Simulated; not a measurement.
# Ag8Pr4, PBE: a self-consistent calculation at fixed positions

Program: an electronic-structure code (development build), plane waves with its own PAW datasets. The cell is a known structure type with other elements put in, at an estimated volume. It was generated, and needn't be a real material.

## Input

Lengths are in Å, energies in eV and positions fractional. Keys for the starting density, mixing and convergence are left out.

```yaml
crystal:
  lattice:
    - [0.0, 5.272852, 5.272852]
    - [5.272852, 0.0, 5.272852]
    - [5.272852, 5.272852, 0.0]
  atoms:
    - { symbol: Ag, position: [0.62596, 0.62596, 0.62596] }
    - { symbol: Ag, position: [0.12212, 0.62596, 0.62596] }
    - { symbol: Ag, position: [0.62596, 0.62596, 0.12212] }
    - { symbol: Ag, position: [0.62596, 0.12212, 0.62596] }
    - { symbol: Pr, position: [0.36083, 0.36083, 0.36083] }
    - { symbol: Pr, position: [0.91751, 0.36083, 0.36083] }
    - { symbol: Pr, position: [0.36083, 0.36083, 0.91751] }
    - { symbol: Pr, position: [0.36083, 0.91751, 0.36083] }
    - { symbol: Ag, position: [0.11142, 0.11142, 0.11142] }
    - { symbol: Ag, position: [0.66574, 0.11142, 0.11142] }
    - { symbol: Ag, position: [0.11142, 0.11142, 0.66574] }
    - { symbol: Ag, position: [0.11142, 0.66574, 0.11142] }
kpoints:
  mp_grid: { grid: [3, 3, 3], shift: [0.0, 0.0, 0.0] }
magnetization:
  spin_polarized: false
scf:
  occupations: { method: fermi_dirac }
  lower_state_search: "off"
hamiltonian:
  pseudopotentials: { kind: paw }
  xc: pbe
basis:
  ecutwfc: 420
```

## Result

- Free energy: -88451.9334 eV per cell, -7370.9945 eV per atom (its zero depends on the PAW datasets)
- Energy extrapolated to zero smearing: -88451.2126 eV per cell
- Valence electrons: 204
- k-points at the start of the run: 4
- Spin: not polarised

Electrons near each atom are the smooth valence density's integral over a sphere (radii in Å: Ag 1.40, Pr 1.40). The spheres may overlap, only waves up to 11 Å⁻¹ are summed, and the values aren't ionic charges.

| Atom | Electrons |
|---|---|
| Ag 1 | 18.09 |
| Ag 2 | 18.09 |
| Ag 3 | 18.09 |
| Ag 4 | 18.09 |
| Pr 5 | 10.79 |
| Pr 6 | 10.79 |
| Pr 7 | 10.79 |
| Pr 8 | 10.79 |
| Ag 9 | 18.24 |
| Ag 10 | 18.24 |
| Ag 11 | 18.24 |
| Ag 12 | 18.24 |

Long-wave Fourier components of the smooth valence density, as its integral over the cell times exp(-iG·r), in electrons:

| h k l | d, Å | Re | Im |
|---|---|---|---|
| 0 0 1 | 6.089 | -4.09 | -12.3 |
| 0 1 0 | 6.089 | -4.09 | -12.3 |
| 1 0 0 | 6.089 | -4.09 | -12.3 |
| 1 1 1 | 6.089 | -4.09 | 12.3 |
| 0 1 1 | 5.273 | 3.50 | 0.00 |
| 1 0 1 | 5.273 | 3.50 | 0.00 |
| 1 1 0 | 5.273 | 3.50 | 0.00 |
| 0 1 -1 | 3.728 | 2.66 | 0.00 |
| 1 0 -1 | 3.728 | 2.66 | 0.00 |
| 1 1 2 | 3.728 | 2.66 | 0.00 |
| 1 2 1 | 3.728 | 2.66 | 0.00 |
| 1 -1 0 | 3.728 | 2.66 | 0.00 |
| 2 1 1 | 3.728 | 2.66 | 0.00 |
| 0 1 2 | 3.180 | 11.7 | -7.26 |

This state isn't known to be the ground state.
